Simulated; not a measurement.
# YKAg2, PBEsol with spin-orbit coupling: a self-consistent calculation at fixed positions

Program: an electronic-structure code (development build), plane waves with its own PAW datasets. The cell is a known structure type with other elements put in, at an estimated volume, with no exact symmetry. It was generated, and needn't be a real material.

## Input

Lengths are in Å, energies in eV and positions fractional. Keys for the starting density, mixing and convergence are left out.

```yaml
crystal:
  lattice:
    - [4.09033737, -0.04124211, 0.05574512]
    - [-2.0808862, 3.68943337, -0.03564642]
    - [0.12492634, -2.46215336, 7.46287769]
  atoms:
    - { symbol: "Y", position: [0.547988, 0.040179, 0.50749] }
    - { symbol: K, position: [0.006799, 0.983403, 0.997061] }
    - { symbol: Ag, position: [0.2517, 0.463037, 0.697864] }
    - { symbol: Ag, position: [0.761808, 0.552998, 0.290037] }
kpoints:
  mp_grid: { grid: [5, 5, 3], shift: [0.0, 0.5, 0.0] }
magnetization:
  noncollinear: true
  spin_orbit: true
scf:
  occupations: { method: fermi_dirac }
hamiltonian:
  pseudopotentials: { kind: paw_fr }
  xc: pbesol
basis:
  ecutwfc: 420
```

## Result

- Free energy: -20360.0240 eV per cell, -5090.0060 eV per atom (its zero depends on the PAW datasets)
- Energy extrapolated to zero smearing: -20359.9782 eV per cell
- Valence electrons: 58
- k-points at the start of the run: 38
- Spin: spinor wavefunctions, with every site's spin moment under 0.01 μB

Electrons near each atom are the smooth valence density's integral over a sphere (radii in Å: Y 1.40, K 1.40, Ag 1.40). The spheres may overlap, only waves up to 11 Å⁻¹ are summed, and the values aren't ionic charges.

| Atom | Electrons |
|---|---|
| Y 1 | 8.93 |
| K 2 | 7.88 |
| Ag 3 | 18.17 |
| Ag 4 | 18.10 |

Long-wave Fourier components of the smooth valence density, as its integral over the cell times exp(-iG·r), in electrons:

| h k l | d, Å | Re | Im |
|---|---|---|---|
| 0 0 1 | 7.456 | -11.7 | 0.21 |
| 0 0 2 | 3.728 | -11.7 | -2.23 |
| 0 1 -1 | 3.622 | -0.10 | 1.73 |
| 1 -1 0 | 3.542 | 6.58 | -0.49 |
| 1 0 0 | 3.510 | 0.83 | 1.51 |
| 0 1 0 | 3.482 | -15.1 | 0.42 |
| 1 -1 1 | 3.454 | -16.0 | -2.58 |
| 1 0 -1 | 3.356 | -15.0 | 0.28 |
| 0 1 -2 | 3.073 | 34.7 | -3.58 |
| 1 0 1 | 3.022 | 34.0 | -2.00 |
| 1 -1 -1 | 2.993 | 31.6 | -1.48 |
| 1 -1 2 | 2.841 | 7.69 | 0.85 |
| 0 1 1 | 2.831 | 13.2 | 1.89 |
| 1 0 -2 | 2.748 | 12.2 | -0.83 |

This state isn't known to be the ground state.
